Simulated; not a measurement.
# CeSn2Cd2, r2SCAN +U: a self-consistent calculation at fixed positions

Program: an electronic-structure code (development build), plane waves with its own PAW datasets. The cell is a known structure type with other elements put in, then strained and with its atoms displaced. It was generated, and needn't be a real material.

## Input

Lengths are in Å, energies in eV and positions fractional. Keys for the starting density, mixing and convergence are left out.

```yaml
crystal:
  lattice:
    - [0.003005, 4.835733, 0.026121]
    - [4.857574, 0.003005, -0.003215]
    - [2.434389, 2.386059, -6.191329]
  atoms:
    - { symbol: Ce, position: [0.977555, 0.998821, 0.992141] }
    - { symbol: Sn, position: [0.367532, 0.335384, 0.232904] }
    - { symbol: Sn, position: [0.595197, 0.571038, 0.809727] }
    - { symbol: Cd, position: [0.714713, 0.252904, 0.505036] }
    - { symbol: Cd, position: [0.221345, 0.793666, 0.509968] }
kpoints:
  mp_grid: { grid: [4, 4, 3], shift: [0.0, 0.0, 0.0] }
magnetization:
  spin_polarized: false
scf:
  occupations: { method: cold, width: 0.0124 }
hamiltonian:
  pseudopotentials: { kind: paw }
  xc: r2scan
  hubbard:
    projectors: all-electron-ortho-atomic
    sites: [{ species: Ce, l: f, u_eff: 6.64 }]
basis:
  ecutwfc: 500
```

## Result

- Free energy: -35201.6857 eV per cell, -7040.3371 eV per atom (its zero depends on the PAW datasets)
- Energy extrapolated to zero smearing: -35201.6858 eV per cell
- Valence electrons: 80
- k-points at the start of the run: 26
- Spin: not polarised

Electrons near each atom are the smooth valence density's integral over a sphere (radii in Å: Ce 1.40, Sn 1.40, Cd 1.40). The spheres may overlap, only waves up to 11 Å⁻¹ are summed, and the values aren't ionic charges.

| Atom | Electrons |
|---|---|
| Ce 1 | 9.27 |
| Sn 2 | 12.40 |
| Sn 3 | 12.34 |
| Cd 4 | 18.69 |
| Cd 5 | 18.75 |

Eigenvalues of the Hubbard occupation matrices (for one spin):

- Ce 1 4f: 0.00 0.00 0.00 0.00 0.00 0.00 0.70

Long-wave Fourier components of the smooth valence density, as its integral over the cell times exp(-iG·r), in electrons:

| h k l | d, Å | Re | Im |
|---|---|---|---|
| 0 0 1 | 6.202 | -21.0 | 1.40 |
| 0 1 1 | 4.525 | -14.8 | -1.52 |
| 1 0 0 | 4.522 | -9.41 | -0.97 |
| 0 1 0 | 4.521 | -3.56 | -5.17 |
| 1 0 1 | 4.489 | -9.04 | 1.90 |
| 1 1 1 | 3.429 | -6.04 | 5.82 |
| 1 -1 0 | 3.425 | -3.95 | -12.3 |
| 1 0 -1 | 3.159 | 12.7 | 2.43 |
| 0 1 2 | 3.151 | 15.0 | -0.41 |
| 0 1 -1 | 3.147 | 9.31 | 3.46 |
| 1 0 2 | 3.126 | 9.46 | 0.12 |
| 0 0 2 | 3.101 | 17.7 | 1.88 |
| 1 1 0 | 3.010 | 33.0 | 2.88 |
| 1 -1 -1 | 3.009 | 33.6 | 10.5 |

This state isn't known to be the ground state.
